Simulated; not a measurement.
# SO2, BLYP: a self-consistent calculation at fixed positions

Program: an electronic-structure code (development build), plane waves with its own PAW datasets. The system is an isolated atom, molecule or cluster in a periodic box.

## Input

Lengths are in Å, energies in eV and positions fractional. Keys for the starting density, mixing and convergence are left out.

```yaml
crystal:
  lattice:
    - [13.066991, 0.0, 0.0]
    - [0.0, 13.066991, 0.0]
    - [0.0, 0.0, 13.066991]
  atoms:
    - { symbol: S, position: [0.5, 0.5, 0.5] }
    - { symbol: O, position: [0.5, 0.5, 0.616068763] }
    - { symbol: O, position: [0.5, 0.5, 0.383931237] }
kpoints:
  mp_grid: { grid: [1, 1, 1], shift: [0.0, 0.0, 0.0] }
magnetization:
  spin_polarized: false
scf:
  occupations: { method: fermi_dirac }
  lower_state_search: "off"
hamiltonian:
  pseudopotentials: { kind: paw }
  xc: blyp
basis:
  ecutwfc: 420
```

## Result

- Free energy: -2041.0132 eV per cell, -680.3377 eV per atom (its zero depends on the PAW datasets)
- Energy extrapolated to zero smearing: -2041.0131 eV per cell
- Valence electrons: 18
- k-points at the start of the run: 1
- Spin: not polarised

Electrons near each atom are the smooth valence density's integral over a sphere (radii in Å: S 1.32, O 0.95). The spheres may overlap, only waves up to 11 Å⁻¹ are summed, and the values aren't ionic charges.

| Atom | Electrons |
|---|---|
| S 1 | 7.12 |
| O 2 | 5.66 |
| O 3 | 5.66 |

Long-wave Fourier components of the smooth valence density, as its integral over the cell times exp(-iG·r), in electrons:

| h k l | d, Å | Re | Im |
|---|---|---|---|
| 0 0 1 | 13.067 | -14.4 | 0.00 |
| 0 1 0 | 13.067 | -17.5 | 0.00 |
| 1 0 0 | 13.067 | -17.5 | 0.00 |
| 0 1 1 | 9.240 | 13.9 | 0.00 |
| 0 1 -1 | 9.240 | 13.9 | 0.00 |
| 1 0 1 | 9.240 | 13.9 | 0.00 |
| 1 0 -1 | 9.240 | 13.9 | 0.00 |
| 1 1 0 | 9.240 | 17.0 | 0.00 |
| 1 -1 0 | 9.240 | 17.0 | 0.00 |
| 1 1 1 | 7.544 | -13.5 | 0.00 |
| 1 1 -1 | 7.544 | -13.5 | 0.00 |
| 1 -1 1 | 7.544 | -13.5 | 0.00 |
| 1 -1 -1 | 7.544 | -13.5 | 0.00 |
| 0 0 2 | 6.534 | 5.84 | 0.00 |

This state isn't known to be the ground state.
